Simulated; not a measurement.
# TbCo2Si2, PBE: a self-consistent calculation at fixed positions

Program: an electronic-structure code (development build), plane waves with its own PAW datasets. The cell is a known structure type with other elements put in, at an estimated volume. It was generated, and needn't be a real material.

## Input

Lengths are in Å, energies in eV and positions fractional. Keys for the starting density, mixing and convergence are left out.

```yaml
crystal:
  lattice:
    - [0.0, 4.06760957, 0.0]
    - [4.06760957, 0.0, 0.0]
    - [2.03380428, 2.03380428, -4.90435693]
  atoms:
    - { symbol: Tb, position: [0.0, 0.0, 0.0] }
    - { symbol: Co, position: [0.75, 0.25, 0.5] }
    - { symbol: Co, position: [0.25, 0.75, 0.5] }
    - { symbol: Si, position: [0.375, 0.375, 0.25] }
    - { symbol: Si, position: [0.625, 0.625, 0.75] }
kpoints:
  mp_grid: { grid: [5, 5, 4], shift: [0.0, 0.0, 0.5] }
magnetization:
  spin_polarized: true
scf:
  occupations: { method: cold, width: 0.0294 }
hamiltonian:
  pseudopotentials: { kind: paw }
  xc: pbe
basis:
  ecutwfc: 420
```

## Result

- Free energy: -21471.2641 eV per cell, -4294.2528 eV per atom (its zero depends on the PAW datasets)
- Energy extrapolated to zero smearing: -21471.2642 eV per cell
- Valence electrons: 61
- k-points at the start of the run: 50 (the crystal's symmetry wasn't imposed)
- Spin: collinear
- Total spin moment of the cell: about 5.9 μB

Electrons near each atom are the smooth valence density's integral over a sphere (radii in Å: Tb 1.40, Co 1.39, Si 1.40). The spheres may overlap, only waves up to 11 Å⁻¹ are summed, and the values aren't ionic charges. The spin moments are the program's own, from other spheres that don't overlap.

| Atom | Electrons | Spin moment, μB |
|---|---|---|
| Tb 1 | 16.72 | 5.88 |
| Co 2 | 16.77 | 0.02 |
| Co 3 | 16.77 | 0.02 |
| Si 4 | 3.58 | -0.01 |
| Si 5 | 3.58 | -0.01 |

Long-wave Fourier components of the smooth valence density, as its integral over the cell times exp(-iG·r), in electrons:

| h k l | d, Å | Re | Im |
|---|---|---|---|
| 0 0 1 | 4.904 | -14.9 | 0.00 |
| 0 1 0 | 3.757 | 10.9 | 0.00 |
| 1 0 0 | 3.757 | 10.9 | 0.00 |
| 0 1 1 | 3.757 | 10.9 | 0.00 |
| 1 0 1 | 3.757 | 10.9 | 0.00 |
| 1 -1 0 | 2.876 | -11.7 | 0.00 |
| 1 1 1 | 2.876 | -11.7 | 0.00 |
| 0 1 -1 | 2.548 | 10.8 | 0.00 |
| 1 0 -1 | 2.548 | 10.8 | 0.00 |
| 0 1 2 | 2.548 | 10.8 | 0.00 |
| 1 0 2 | 2.548 | 10.8 | 0.00 |
| 1 1 0 | 2.481 | 32.2 | 0.00 |
| 1 -1 1 | 2.481 | 32.2 | 0.00 |
| 1 -1 -1 | 2.481 | 32.2 | 0.00 |

This state isn't known to be the ground state. An open f shell has many self-consistent states, and a run often ends in a higher one.
